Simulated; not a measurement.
# Lu2Ni4, a composed functional: a self-consistent calculation at fixed positions

Program: an electronic-structure code (development build), plane waves with its own PAW datasets. The cell is a known structure type with other elements put in, then strained and with its atoms displaced. It was generated, and needn't be a real material.

## Input

Lengths are in Å, energies in eV and positions fractional. Keys for the starting density, mixing and convergence are left out.

```yaml
crystal:
  lattice:
    - [-0.019441, 3.411372, 3.39632]
    - [3.470134, -0.047611, 3.42449]
    - [3.427933, 3.397341, -0.00541]
  atoms:
    - { symbol: Lu, position: [0.994782, 0.005542, 0.995427] }
    - { symbol: Lu, position: [0.215182, 0.263375, 0.278733] }
    - { symbol: Ni, position: [0.621841, 0.6056, 0.641863], spin: 2.0 }
    - { symbol: Ni, position: [0.123902, 0.662734, 0.604061], spin: -2.0 }
    - { symbol: Ni, position: [0.65275, 0.641154, 0.113106], spin: 2.0 }
    - { symbol: Ni, position: [0.615227, 0.125227, 0.650023], spin: -2.0 }
kpoints:
  mp_grid: { grid: [2, 2, 2], shift: [0, 0, 0] }
magnetization:
  spin_polarized: true
scf:
  occupations: { method: cold, width: 0.0273 }
hamiltonian:
  pseudopotentials: { kind: paw }
  xc:
    exchange: hjs_pbesol
    correlation: pbesol
    exx: { coeff: 0.258, omega: 0.159 }
basis:
  ecutwfc: 420
```

## Result

The hybrid ran on the mesh above. Its free energy and density were then corrected to a 5×5×5 mesh, by adding the change that a PBEsol run showed between the two meshes.

- Free energy: -52542.5428 eV per cell, -8757.0905 eV per atom (its zero depends on the PAW datasets)
- Valence electrons: 122
- k-points at the start of the run: 8
- Spin: collinear
- Total spin moment of the cell: about 0.1 μB

Electrons near each atom are the smooth valence density's integral over a sphere (radii in Å: Lu 1.40, Ni 1.38). The spheres may overlap, only waves up to 11 Å⁻¹ are summed, and the values aren't ionic charges. The spin moments are the program's own, from other spheres that don't overlap.

| Atom | Electrons | Spin moment, μB |
|---|---|---|
| Lu 1 | 23.19 | -0.02 |
| Lu 2 | 23.19 | -0.02 |
| Ni 3 | 18.13 | 0.17 |
| Ni 4 | 18.14 | -0.07 |
| Ni 5 | 18.13 | 0.18 |
| Ni 6 | 18.14 | 0.20 |

Long-wave Fourier components of the smooth valence density, as its integral over the cell times exp(-iG·r), in electrons:

| h k l | d, Å | Re | Im |
|---|---|---|---|
| 0 1 0 | 4.010 | -0.80 | 3.13 |
| 1 0 0 | 3.966 | 3.69 | 3.89 |
| 0 0 1 | 3.945 | -2.98 | 4.76 |
| 1 1 1 | 3.936 | -5.36 | 3.60 |
| 0 1 1 | 3.458 | 2.05 | 4.61 |
| 1 0 1 | 3.428 | -3.24 | 0.35 |
| 1 1 0 | 3.413 | 0.72 | -2.22 |
| 1 -1 0 | 2.457 | 29.6 | -0.39 |
| 1 2 1 | 2.437 | 28.7 | -10.4 |
| 0 1 -1 | 2.430 | 28.9 | -0.90 |
| 1 0 -1 | 2.421 | 28.6 | 14.5 |
| 1 1 2 | 2.413 | 28.9 | -2.76 |
| 2 1 1 | 2.407 | 28.5 | -0.99 |
| 0 2 1 | 2.097 | 34.3 | 24.9 |

This state isn't known to be the ground state.
